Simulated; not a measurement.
# B2Ag, r2SCAN: a self-consistent calculation at fixed positions

Program: an electronic-structure code (development build), plane waves with its own PAW datasets. The cell is strained, with displaced atoms. It was generated, and needn't be a real material.

## Input

Lengths are in Å, energies in eV and positions fractional. Keys for the starting density, mixing and convergence are left out.

```yaml
crystal:
  lattice:
    - [2.974728, -0.004336, -0.004537]
    - [-1.491119, 2.554515, -0.012852]
    - [-0.0049, -0.018856, 3.208623]
  atoms:
    - { symbol: B, position: [0.333261, 0.65907, 0.500809] }
    - { symbol: B, position: [0.674032, 0.321747, 0.496275] }
    - { symbol: Ag, position: [0.996953, 0.997263, 0.018792] }
kpoints:
  mp_grid: { grid: [7, 7, 6], shift: [0.5, 0.5, 0.0] }
magnetization:
  spin_polarized: false
scf:
  occupations: { method: gaussian, width: 0.026 }
  lower_state_search: "off"
hamiltonian:
  pseudopotentials: { kind: paw }
  xc: r2scan
basis:
  ecutwfc: 500
```

## Result

- Free energy: -7913.7941 eV per cell, -2637.9314 eV per atom (its zero depends on the PAW datasets)
- Energy extrapolated to zero smearing: -7913.7939 eV per cell
- Valence electrons: 25
- k-points at the start of the run: 148
- Spin: not polarised

Electrons near each atom are the smooth valence density's integral over a sphere (radii in Å: B 1.15, Ag 1.40). The spheres may overlap, only waves up to 11 Å⁻¹ are summed, and the values aren't ionic charges.

| Atom | Electrons |
|---|---|
| B 1 | 3.61 |
| B 2 | 3.61 |
| Ag 3 | 18.75 |

Long-wave Fourier components of the smooth valence density, as its integral over the cell times exp(-iG·r), in electrons:

| h k l | d, Å | Re | Im |
|---|---|---|---|
| 0 0 1 | 3.208 | 9.84 | -1.58 |
| 1 -1 0 | 2.573 | 9.93 | 0.12 |
| 1 0 0 | 2.567 | 10.1 | 0.24 |
| 0 1 0 | 2.552 | 10.0 | 0.12 |
| 1 0 -1 | 2.013 | 8.91 | 1.15 |
| 1 -1 1 | 2.011 | 9.02 | -1.03 |
| 0 1 -1 | 2.009 | 8.92 | 1.17 |
| 1 -1 -1 | 2.004 | 9.00 | 0.96 |
| 1 0 1 | 1.996 | 8.86 | -0.84 |
| 0 1 1 | 1.986 | 8.78 | -0.81 |
| 0 0 2 | 1.604 | 6.20 | -1.35 |
| 2 -1 0 | 1.487 | 4.89 | 0.11 |
| 1 -2 0 | 1.479 | 4.83 | -0.07 |
| 1 1 0 | 1.475 | 4.72 | 0.17 |

This state isn't known to be the ground state.
